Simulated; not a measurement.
# Dy4Ge4Os2, r2SCAN +U: a self-consistent calculation at fixed positions

Program: an electronic-structure code (development build), plane waves with its own PAW datasets. The cell is a known structure type with other elements put in, at an estimated volume. It was generated, and needn't be a real material.

## Input

Lengths are in Å, energies in eV and positions fractional. Keys for the starting density, mixing and convergence are left out.

```yaml
crystal:
  lattice:
    - [7.252721, 0.0, 0.0]
    - [0.0, 7.252721, 0.0]
    - [0.0, 0.0, 4.271684]
  atoms:
    - { symbol: Dy, position: [0.17829, 0.67829, 0.5] }
    - { symbol: Dy, position: [0.32171, 0.17829, 0.5] }
    - { symbol: Dy, position: [0.82171, 0.32171, 0.5] }
    - { symbol: Dy, position: [0.67829, 0.82171, 0.5] }
    - { symbol: Ge, position: [0.37965, 0.87966, 0.0] }
    - { symbol: Ge, position: [0.12034, 0.37965, 0.0] }
    - { symbol: Ge, position: [0.62035, 0.12034, 0.0] }
    - { symbol: Ge, position: [0.87966, 0.62035, 0.0] }
    - { symbol: Os, position: [0.0, 0.0, 0.0] }
    - { symbol: Os, position: [0.5, 0.5, 0.0] }
kpoints:
  mp_grid: { grid: [3, 3, 4], shift: [0.0, 0.0, 0.0] }
magnetization:
  spin_polarized: false
scf:
  occupations: { method: fermi_dirac, width: 0.0783 }
hamiltonian:
  pseudopotentials: { kind: paw }
  xc: r2scan
  hubbard:
    projectors: all-electron-ortho-atomic
    sites:
      - { species: Dy, l: f, u_eff: 4.53 }
      - { species: Os, l: d, u_eff: 3.64 }
basis:
  ecutwfc: 500
```

## Result

- Free energy: -82452.7243 eV per cell, -8245.2724 eV per atom (its zero depends on the PAW datasets)
- Energy extrapolated to zero smearing: -82452.6053 eV per cell
- Valence electrons: 168
- k-points at the start of the run: 9
- Spin: not polarised

Electrons near each atom are the smooth valence density's integral over a sphere (radii in Å: Dy 1.40, Ge 1.40, Os 1.40). The spheres may overlap, only waves up to 11 Å⁻¹ are summed, and the values aren't ionic charges.

| Atom | Electrons |
|---|---|
| Dy 1 | 17.87 |
| Dy 2 | 17.87 |
| Dy 3 | 17.87 |
| Dy 4 | 17.87 |
| Ge 5 | 13.14 |
| Ge 6 | 13.14 |
| Ge 7 | 13.14 |
| Ge 8 | 13.14 |
| Os 9 | 14.41 |
| Os 10 | 14.41 |

Eigenvalues of the Hubbard occupation matrices (for one spin):

- Dy 1 4f: 0.00 0.00 0.84 0.99 0.99 1.00 1.00
- Dy 2 4f: 0.00 0.00 0.84 0.99 0.99 1.00 1.00
- Dy 3 4f: 0.00 0.00 0.84 0.99 0.99 1.00 1.00
- Dy 4 4f: 0.00 0.00 0.84 0.99 0.99 1.00 1.00
- Os 9 5d: 0.42 0.47 0.88 0.89 0.89
- Os 10 5d: 0.42 0.47 0.88 0.89 0.89

Long-wave Fourier components of the smooth valence density, as its integral over the cell times exp(-iG·r), in electrons:

| h k l | d, Å | Re | Im |
|---|---|---|---|
| 1 1 0 | 5.128 | -12.0 | 0.00 |
| 1 -1 0 | 5.128 | -12.0 | 0.00 |
| 0 0 1 | 4.272 | 7.97 | 0.00 |
| 0 2 0 | 3.626 | -11.3 | 0.00 |
| 2 0 0 | 3.626 | -11.3 | 0.00 |
| 1 1 1 | 3.282 | 8.55 | 0.00 |
| 1 1 -1 | 3.282 | 8.55 | 0.00 |
| 1 -1 1 | 3.282 | 8.55 | 0.00 |
| 1 -1 -1 | 3.282 | 8.55 | 0.00 |
| 1 2 0 | 3.244 | -9.83 | 0.00 |
| 1 -2 0 | 3.244 | 9.83 | 0.00 |
| 2 1 0 | 3.244 | 9.83 | 0.00 |
| 2 -1 0 | 3.244 | -9.83 | 0.00 |
| 0 2 1 | 2.764 | 48.4 | 0.00 |

This state isn't known to be the ground state.
